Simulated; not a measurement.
# Rb2LiCrF6, r2SCAN +U: a self-consistent calculation at fixed positions

Program: an electronic-structure code (development build), plane waves with its own PAW datasets. The cell is a known structure type with other elements put in, then strained and with its atoms displaced. It was generated, and needn't be a real material.

## Input

Lengths are in Å, energies in eV and positions fractional. Keys for the starting density, mixing and convergence are left out.

```yaml
crystal:
  lattice:
    - [0.004739, 4.018459, 3.999555]
    - [4.138459, -0.020766, 4.025059]
    - [4.11759, 4.023096, 0.000103]
  atoms:
    - { symbol: Rb, position: [0.239564, 0.280601, 0.249441] }
    - { symbol: Rb, position: [0.743208, 0.756226, 0.73678] }
    - { symbol: Li, position: [0.538319, 0.487562, 0.482412] }
    - { symbol: Cr, position: [0.988118, 0.007415, 0.013655] }
    - { symbol: F, position: [0.747719, 0.258638, 0.215306] }
    - { symbol: F, position: [0.221689, 0.775877, 0.242699] }
    - { symbol: F, position: [0.215438, 0.802656, 0.780464] }
    - { symbol: F, position: [0.787378, 0.209559, 0.772555] }
    - { symbol: F, position: [0.244807, 0.244738, 0.756054] }
    - { symbol: F, position: [0.753819, 0.747779, 0.260202] }
kpoints:
  mp_grid: { grid: [4, 4, 4], shift: [0.0, 0.0, 0.5] }
magnetization:
  spin_polarized: true
scf:
  occupations: { method: fermi_dirac, width: 0.0422 }
hamiltonian:
  pseudopotentials: { kind: paw }
  xc: r2scan
  hubbard:
    projectors: atomic
    sites: [{ species: Cr, l: d, u_eff: 1.05 }]
    double_counting: amf
basis:
  ecutwfc: 500
```

## Result

- Free energy: -15016.3597 eV per cell, -1501.6360 eV per atom (its zero depends on the PAW datasets)
- Energy extrapolated to zero smearing: -15016.3597 eV per cell
- Valence electrons: 77
- k-points at the start of the run: 32
- Spin: collinear
- Total spin moment of the cell: about 3.0 μB

Electrons near each atom are the smooth valence density's integral over a sphere (radii in Å: Rb 1.40, Li 1.40, Cr 1.40, F 0.96). The spheres may overlap, only waves up to 11 Å⁻¹ are summed, and the values aren't ionic charges. The spin moments are the program's own, from other spheres that don't overlap.

| Atom | Electrons | Spin moment, μB |
|---|---|---|
| Rb 1 | 7.51 | 0.00 |
| Rb 2 | 7.51 | 0.00 |
| Li 3 | 2.98 | 0.00 |
| Cr 4 | 14.77 | 2.23 |
| F 5 | 6.79 | 0.03 |
| F 6 | 6.78 | 0.04 |
| F 7 | 6.80 | 0.04 |
| F 8 | 6.81 | 0.04 |
| F 9 | 6.75 | 0.01 |
| F 10 | 6.77 | 0.01 |

Eigenvalues of the Hubbard occupation matrices (spin up; spin down):

- Cr 4 3d: 0.36 0.41 0.98 0.98 0.98; 0.19 0.19 0.22 0.34 0.39

Long-wave Fourier components of the smooth valence density, as its integral over the cell times exp(-iG·r), in electrons:

| h k l | d, Å | Re | Im |
|---|---|---|---|
| 0 1 0 | 4.709 | 12.7 | -0.79 |
| 0 0 1 | 4.677 | 12.2 | -1.25 |
| 1 1 1 | 4.676 | 15.3 | -0.84 |
| 1 0 0 | 4.669 | 13.6 | 1.42 |
| 0 1 1 | 4.126 | 14.7 | 1.54 |
| 1 0 1 | 4.031 | 14.3 | 0.43 |
| 1 1 0 | 4.012 | 13.8 | -0.44 |
| 1 -1 0 | 2.889 | 9.32 | -0.83 |
| 1 2 1 | 2.885 | 8.65 | 0.79 |
| 1 1 2 | 2.878 | 8.90 | -0.44 |
| 1 0 -1 | 2.867 | 8.05 | -0.57 |
| 0 1 -1 | 2.853 | 7.93 | -4.92 |
| 2 1 1 | 2.835 | 7.96 | 1.27 |
| 0 2 1 | 2.485 | 6.69 | -0.32 |

This state isn't known to be the ground state.
